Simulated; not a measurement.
# B4IPrBi2, PBE: a self-consistent calculation at fixed positions

Program: an electronic-structure code (development build), plane waves with its own PAW datasets. The cell is a known structure type with other elements put in, at an estimated volume. It was generated, and needn't be a real material.

## Input

Lengths are in Å, energies in eV and positions fractional. Keys for the starting density, mixing and convergence are left out.

```yaml
crystal:
  lattice:
    - [3.892133, 0.0, 0.0]
    - [0.0, 3.892133, 0.0]
    - [0.0, 0.0, 9.432709]
  atoms:
    - { symbol: B, position: [0.5, 0.0, 0.85] }
    - { symbol: B, position: [0.0, 0.5, 0.85] }
    - { symbol: B, position: [0.5, 0.0, 0.15] }
    - { symbol: B, position: [0.0, 0.5, 0.15] }
    - { symbol: I, position: [0.0, 0.0, 0.5] }
    - { symbol: Pr, position: [0.0, 0.0, 0.0] }
    - { symbol: Bi, position: [0.5, 0.5, 0.7365] }
    - { symbol: Bi, position: [0.5, 0.5, 0.2635] }
kpoints:
  mp_grid: { grid: [5, 5, 2], shift: [0.5, 0.5, 0.5] }
magnetization:
  spin_polarized: false
scf:
  occupations: { method: fermi_dirac }
  lower_state_search: "off"
hamiltonian:
  pseudopotentials: { kind: paw }
  xc: pbe
basis:
  ecutwfc: 420
```

## Result

- Free energy: -39852.5825 eV per cell, -4981.5728 eV per atom (its zero depends on the PAW datasets)
- Energy extrapolated to zero smearing: -39852.4502 eV per cell
- Valence electrons: 72
- k-points at the start of the run: 6
- Spin: not polarised

Electrons near each atom are the smooth valence density's integral over a sphere (radii in Å: B 1.15, I 1.40, Pr 1.40, Bi 1.40). The spheres may overlap, only waves up to 11 Å⁻¹ are summed, and the values aren't ionic charges.

| Atom | Electrons |
|---|---|
| B 1 | 2.84 |
| B 2 | 2.84 |
| B 3 | 2.84 |
| B 4 | 2.84 |
| I 5 | 15.12 |
| Pr 6 | 11.03 |
| Bi 7 | 13.18 |
| Bi 8 | 13.18 |

Long-wave Fourier components of the smooth valence density, as its integral over the cell times exp(-iG·r), in electrons:

| h k l | d, Å | Re | Im |
|---|---|---|---|
| 0 0 1 | 9.433 | -0.04 | 0.00 |
| 0 0 2 | 4.716 | -2.03 | 0.00 |
| 0 1 0 | 3.892 | 0.20 | 0.00 |
| 1 0 0 | 3.892 | 0.20 | 0.00 |
| 0 1 1 | 3.598 | -2.97 | 0.00 |
| 0 1 -1 | 3.598 | -2.97 | 0.00 |
| 1 0 1 | 3.598 | -2.97 | 0.00 |
| 1 0 -1 | 3.598 | -2.97 | 0.00 |
| 0 0 3 | 3.144 | -5.92 | 0.00 |
| 0 1 2 | 3.002 | 31.2 | 0.00 |
| 0 1 -2 | 3.002 | 31.2 | 0.00 |
| 1 0 2 | 3.002 | 31.2 | 0.00 |
| 1 0 -2 | 3.002 | 31.2 | 0.00 |
| 1 1 0 | 2.752 | 23.7 | 0.00 |

This state isn't known to be the ground state.
